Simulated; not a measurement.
# LuGeIr4, a composed functional: a self-consistent calculation at fixed positions

Program: an electronic-structure code (development build), plane waves with its own PAW datasets. The cell is a known structure type with other elements put in, then strained and with its atoms displaced. It was generated, and needn't be a real material.

## Input

Lengths are in Å, energies in eV and positions fractional. Keys for the starting density, mixing and convergence are left out.

```yaml
crystal:
  lattice:
    - [-0.014643, 3.619722, 3.571597]
    - [3.547454, 0.017307, 3.539647]
    - [3.55304, 3.593358, 0.011721]
  atoms:
    - { symbol: Lu, position: [0.006279, 0.998131, 0.995206] }
    - { symbol: Ge, position: [0.24602, 0.25734, 0.247693] }
    - { symbol: Ir, position: [0.617757, 0.618292, 0.620521] }
    - { symbol: Ir, position: [0.137943, 0.618742, 0.622389] }
    - { symbol: Ir, position: [0.623583, 0.621879, 0.123698] }
    - { symbol: Ir, position: [0.628416, 0.136534, 0.622068] }
kpoints:
  mp_grid: { grid: [3, 3, 3], shift: [0, 0, 0] }
magnetization:
  spin_polarized: false
scf:
  occupations: { method: fermi_dirac }
hamiltonian:
  pseudopotentials: { kind: paw }
  xc: { preset: r2scan0, exx: 0.158 }
basis:
  ecutwfc: 500
```

## Result

The hybrid ran on the mesh above. Its free energy and density were then corrected to a 4×5×5 mesh, by adding the change that an r2SCAN run showed between the two meshes.

- Free energy: -66828.2310 eV per cell, -11138.0385 eV per atom (its zero depends on the PAW datasets)
- Valence electrons: 107
- k-points at the start of the run: 14
- Spin: not polarised

Electrons near each atom are the smooth valence density's integral over a sphere (radii in Å: Lu 1.40, Ge 1.40, Ir 1.40). The spheres may overlap, only waves up to 11 Å⁻¹ are summed, and the values aren't ionic charges.

| Atom | Electrons |
|---|---|
| Lu 1 | 23.14 |
| Ge 2 | 12.86 |
| Ir 3 | 16.60 |
| Ir 4 | 16.59 |
| Ir 5 | 16.58 |
| Ir 6 | 16.61 |

Long-wave Fourier components of the smooth valence density, as its integral over the cell times exp(-iG·r), in electrons:

| h k l | d, Å | Re | Im |
|---|---|---|---|
| 1 0 0 | 4.148 | 1.36 | 4.98 |
| 1 1 1 | 4.125 | 0.57 | -5.14 |
| 0 0 1 | 4.108 | 1.82 | 6.85 |
| 0 1 0 | 4.099 | 0.08 | 5.44 |
| 1 0 1 | 3.598 | 9.78 | -0.56 |
| 0 1 1 | 3.558 | 10.1 | 1.13 |
| 1 1 0 | 3.550 | 11.2 | -0.30 |
| 2 1 1 | 2.542 | 24.1 | -1.29 |
| 1 -1 0 | 2.533 | 23.9 | 0.35 |
| 1 1 2 | 2.526 | 23.9 | -1.55 |
| 1 0 -1 | 2.520 | 23.8 | -0.35 |
| 0 1 -1 | 2.511 | 23.8 | 0.17 |
| 1 2 1 | 2.506 | 23.9 | 0.25 |
| 2 0 1 | 2.175 | 22.7 | 16.0 |

This state isn't known to be the ground state.
